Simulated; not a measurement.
# Ca4Te4, r2SCAN: a self-consistent calculation at fixed positions

Program: an electronic-structure code (development build), plane waves with its own PAW datasets. The cell is strained, with displaced atoms. It was generated, and needn't be a real material.

## Input

Lengths are in Å, energies in eV and positions fractional. Keys for the starting density, mixing and convergence are left out.

```yaml
crystal:
  lattice:
    - [-6.212848, -0.05154, 0.195149]
    - [-0.195149, -0.268889, 6.240346]
    - [3.060389, 6.178443, 2.753709]
  atoms:
    - { symbol: Ca, position: [0.010065, 0.975467, 0.010438] }
    - { symbol: Ca, position: [0.485752, 0.530575, 0.95221] }
    - { symbol: Ca, position: [0.737748, 0.761829, 0.466649] }
    - { symbol: Ca, position: [0.253948, 0.237489, 0.512884] }
    - { symbol: Te, position: [0.737328, 0.285023, 0.469245] }
    - { symbol: Te, position: [0.254583, 0.770294, 0.4721] }
    - { symbol: Te, position: [0.000291, 0.460024, 0.010089] }
    - { symbol: Te, position: [0.496441, 0.017352, 0.983061] }
kpoints:
  mp_grid: { grid: [3, 3, 3], shift: [0.5, 0.0, 0.5] }
magnetization:
  spin_polarized: false
scf:
  occupations: { method: fermi_dirac, width: 0.0211 }
  lower_state_search: "off"
hamiltonian:
  pseudopotentials: { kind: paw }
  xc: r2scan
basis:
  ecutwfc: 500
```

## Result

- Free energy: -35280.5061 eV per cell, -4410.0633 eV per atom (its zero depends on the PAW datasets)
- Energy extrapolated to zero smearing: -35280.5061 eV per cell
- Valence electrons: 104
- k-points at the start of the run: 14
- Spin: not polarised

Electrons near each atom are the smooth valence density's integral over a sphere (radii in Å: Ca 1.40, Te 1.40). The spheres may overlap, only waves up to 11 Å⁻¹ are summed, and the values aren't ionic charges.

| Atom | Electrons |
|---|---|
| Ca 1 | 8.43 |
| Ca 2 | 8.41 |
| Ca 3 | 8.41 |
| Ca 4 | 8.44 |
| Te 5 | 14.28 |
| Te 6 | 14.35 |
| Te 7 | 14.28 |
| Te 8 | 14.33 |

Long-wave Fourier components of the smooth valence density, as the integral over the cell of the density times exp(-iG·r), in electrons:

| h k l | d, Å | Re | Im |
|---|---|---|---|
| 0 0 1 | 6.269 | 0.19 | -3.71 |
| 0 1 0 | 5.766 | 0.35 | -1.96 |
| 1 0 -1 | 5.588 | -0.07 | 3.55 |
| 1 0 0 | 5.533 | -2.24 | -1.57 |
| 0 1 1 | 5.389 | 2.32 | -2.58 |
| 1 1 0 | 4.532 | 0.09 | -6.27 |
| 1 -1 -1 | 4.261 | 0.05 | 1.73 |
| 1 1 -1 | 3.804 | -17.9 | 4.10 |
| 0 1 -1 | 3.613 | -0.81 | -1.52 |
| 1 -1 0 | 3.608 | -17.8 | -2.32 |
| 1 1 1 | 3.555 | -18.1 | -0.42 |
| 1 0 -2 | 3.486 | 3.15 | 6.83 |
| 1 0 1 | 3.446 | 4.21 | -4.72 |
| 1 -1 -2 | 3.445 | -17.6 | 1.99 |

This state isn't known to be the ground state.
